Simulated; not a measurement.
# Ge2Pt2Nb8, PBE: a self-consistent calculation at fixed positions

Program: an electronic-structure code (development build), plane waves with its own PAW datasets. The cell is a known structure type with other elements put in, at an estimated volume. It was generated, and needn't be a real material.

## Input

Lengths are in Å, energies in eV and positions fractional. Keys for the starting density, mixing and convergence are left out.

```yaml
crystal:
  lattice:
    - [6.259841, 0.0, 0.0]
    - [0.0, 6.259841, 0.0]
    - [0.0, 0.0, 5.111829]
  atoms:
    - { symbol: Ge, position: [0.5, 0.5, 0.25] }
    - { symbol: Ge, position: [0.5, 0.5, 0.75] }
    - { symbol: Pt, position: [0.0, 0.0, 0.25] }
    - { symbol: Pt, position: [0.0, 0.0, 0.75] }
    - { symbol: Nb, position: [0.162, 0.662, 0.0] }
    - { symbol: Nb, position: [0.338, 0.162, 0.0] }
    - { symbol: Nb, position: [0.838, 0.338, 0.0] }
    - { symbol: Nb, position: [0.662, 0.838, 0.0] }
    - { symbol: Nb, position: [0.162, 0.338, 0.5] }
    - { symbol: Nb, position: [0.338, 0.838, 0.5] }
    - { symbol: Nb, position: [0.838, 0.662, 0.5] }
    - { symbol: Nb, position: [0.662, 0.162, 0.5] }
kpoints:
  mp_grid: { grid: [3, 3, 4], shift: [0.0, 0.0, 0.0] }
magnetization:
  spin_polarized: false
scf:
  occupations: { method: fermi_dirac }
  lower_state_search: "off"
hamiltonian:
  pseudopotentials: { kind: paw }
  xc: pbe
basis:
  ecutwfc: 420
```

## Result

- Free energy: -70058.2165 eV per cell, -5838.1847 eV per atom (its zero depends on the PAW datasets)
- Energy extrapolated to zero smearing: -70058.0342 eV per cell
- Valence electrons: 168
- k-points at the start of the run: 9
- Spin: not polarised

Electrons near each atom are the smooth valence density's integral over a sphere (radii in Å: Ge 1.40, Pt 1.40, Nb 1.40). The spheres may overlap, only waves up to 11 Å⁻¹ are summed, and the values aren't ionic charges.

| Atom | Electrons |
|---|---|
| Ge 1 | 13.67 |
| Ge 2 | 13.67 |
| Pt 3 | 17.61 |
| Pt 4 | 17.61 |
| Nb 5 | 11.43 |
| Nb 6 | 11.43 |
| Nb 7 | 11.43 |
| Nb 8 | 11.43 |
| Nb 9 | 11.43 |
| Nb 10 | 11.43 |
| Nb 11 | 11.43 |
| Nb 12 | 11.43 |

Long-wave Fourier components of the smooth valence density, as its integral over the cell times exp(-iG·r), in electrons:

| h k l | d, Å | Re | Im |
|---|---|---|---|
| 0 1 0 | 6.260 | 6.47 | 0.00 |
| 1 0 0 | 6.260 | 6.47 | 0.00 |
| 1 1 0 | 4.426 | 30.4 | 0.00 |
| 1 -1 0 | 4.426 | 30.4 | 0.00 |
| 0 2 0 | 3.130 | 16.7 | 0.00 |
| 2 0 0 | 3.130 | 16.7 | 0.00 |
| 1 2 0 | 2.800 | 1.58 | 0.00 |
| 1 -2 0 | 2.800 | 1.58 | 0.00 |
| 2 1 0 | 2.800 | 1.58 | 0.00 |
| 2 -1 0 | 2.800 | 1.58 | 0.00 |
| 0 0 2 | 2.556 | 8.09 | 0.00 |
| 1 2 1 | 2.455 | -31.6 | 0.00 |
| 1 2 -1 | 2.455 | -31.6 | 0.00 |
| 1 -2 1 | 2.455 | 31.6 | 0.00 |

This state isn't known to be the ground state.
